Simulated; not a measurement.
# Pb4Bi4Cl4O8N, PBE: a self-consistent calculation at fixed positions

Program: an electronic-structure code (development build), plane waves with its own PAW datasets. The cell is a crystal's, with a point defect. It was generated, and needn't be a real material. It carries a charge of +1 e.

## Input

Lengths are in Å, energies in eV and positions fractional. Keys for the starting density, mixing and convergence are left out.

```yaml
crystal:
  lattice:
    - [-5.626325, -0.051413, 0.040065]
    - [-0.101875, -11.654213, -0.055537]
    - [2.768929, 0.05665, 6.12314]
  atoms:
    - { symbol: Pb, position: [0.393889, 0.367764, 0.755131] }
    - { symbol: Pb, position: [0.407611, 0.884092, 0.764947] }
    - { symbol: Pb, position: [0.54717, 0.109331, 0.179874] }
    - { symbol: Pb, position: [0.589659, 0.615019, 0.248663] }
    - { symbol: Bi, position: [0.086697, 0.360689, 0.196282] }
    - { symbol: Bi, position: [0.117853, 0.885339, 0.203842] }
    - { symbol: Bi, position: [0.931465, 0.118507, 0.835945] }
    - { symbol: Bi, position: [0.927948, 0.627991, 0.822869] }
    - { symbol: Cl, position: [0.747838, 0.378843, 0.504395] }
    - { symbol: Cl, position: [0.75006, 0.886132, 0.505786] }
    - { symbol: Cl, position: [0.262742, 0.138796, 0.479856] }
    - { symbol: Cl, position: [0.256144, 0.63279, 0.504473] }
    - { symbol: O, position: [0.752044, 0.001314, 0.980036] }
    - { symbol: O, position: [0.760153, 0.494299, 0.975191] }
    - { symbol: O, position: [0.237439, 0.255727, 0.007358] }
    - { symbol: O, position: [0.225705, 0.743099, 0.975415] }
    - { symbol: O, position: [0.205486, 0.012804, 0.990855] }
    - { symbol: O, position: [0.219383, 0.505497, 0.001314] }
    - { symbol: O, position: [0.772204, 0.256318, 0.994801] }
    - { symbol: O, position: [0.705982, 0.751952, 0.978598] }
    - { symbol: "N", position: [0.47673, 0.112997, 0.85361] }
kpoints:
  mp_grid: { grid: [4, 2, 3], shift: [0.5, 0.5, 0.5] }
magnetization:
  spin_polarized: false
scf:
  occupations: { method: methfessel_paxton, width: 0.0131 }
  lower_state_search: "off"
hamiltonian:
  pseudopotentials: { kind: paw }
  xc: pbe
total_charge: 1
basis:
  ecutwfc: 420
```

## Result

- Free energy: -106455.2902 eV per cell, -5069.2995 eV per atom (its zero depends on the PAW datasets)
- Energy extrapolated to zero smearing: -106455.2901 eV per cell
- Valence electrons: 196
- k-points at the start of the run: 12
- Spin: not polarised

Electrons near each atom are the smooth valence density's integral over a sphere (radii in Å: Pb 1.40, Bi 1.40, Cl 1.28, O 0.95, N 1.02). The spheres may overlap, only waves up to 11 Å⁻¹ are summed, and the values aren't ionic charges.

| Atom | Electrons |
|---|---|
| Pb 1 | 11.76 |
| Pb 2 | 11.85 |
| Pb 3 | 12.16 |
| Pb 4 | 11.74 |
| Bi 5 | 12.69 |
| Bi 6 | 12.48 |
| Bi 7 | 13.03 |
| Bi 8 | 12.79 |
| Cl 9 | 6.16 |
| Cl 10 | 6.15 |
| Cl 11 | 6.13 |
| Cl 12 | 6.15 |
| O 13 | 5.62 |
| O 14 | 5.51 |
| O 15 | 5.64 |
| O 16 | 5.58 |
| O 17 | 5.82 |
| O 18 | 5.57 |
| O 19 | 5.61 |
| O 20 | 5.49 |
| N 21 | 4.50 |

Long-wave Fourier components of the smooth valence density, as the integral over the cell of the density times exp(-iG·r), in electrons:

| h k l | d, Å | Re | Im |
|---|---|---|---|
| 0 1 0 | 11.652 | 6.32 | -5.61 |
| 0 0 1 | 6.143 | 49.7 | 6.16 |
| 0 2 0 | 5.826 | 3.87 | -4.99 |
| 0 1 -1 | 5.456 | 6.49 | -8.02 |
| 0 1 1 | 5.412 | 6.17 | -3.27 |
| 1 0 0 | 5.143 | 0.51 | -7.81 |
| 1 0 -1 | 5.087 | 13.9 | 1.96 |
| 1 1 0 | 4.726 | -7.40 | -3.06 |
| 1 1 -1 | 4.697 | 3.94 | 3.04 |
| 1 -1 0 | 4.684 | -2.03 | -3.52 |
| 1 -1 -1 | 4.627 | -6.55 | 3.50 |
| 0 2 -1 | 4.248 | -0.62 | -8.50 |
| 0 2 1 | 4.206 | 3.68 | -10.4 |
| 0 3 0 | 3.884 | 6.91 | -0.39 |

This state isn't known to be the ground state.
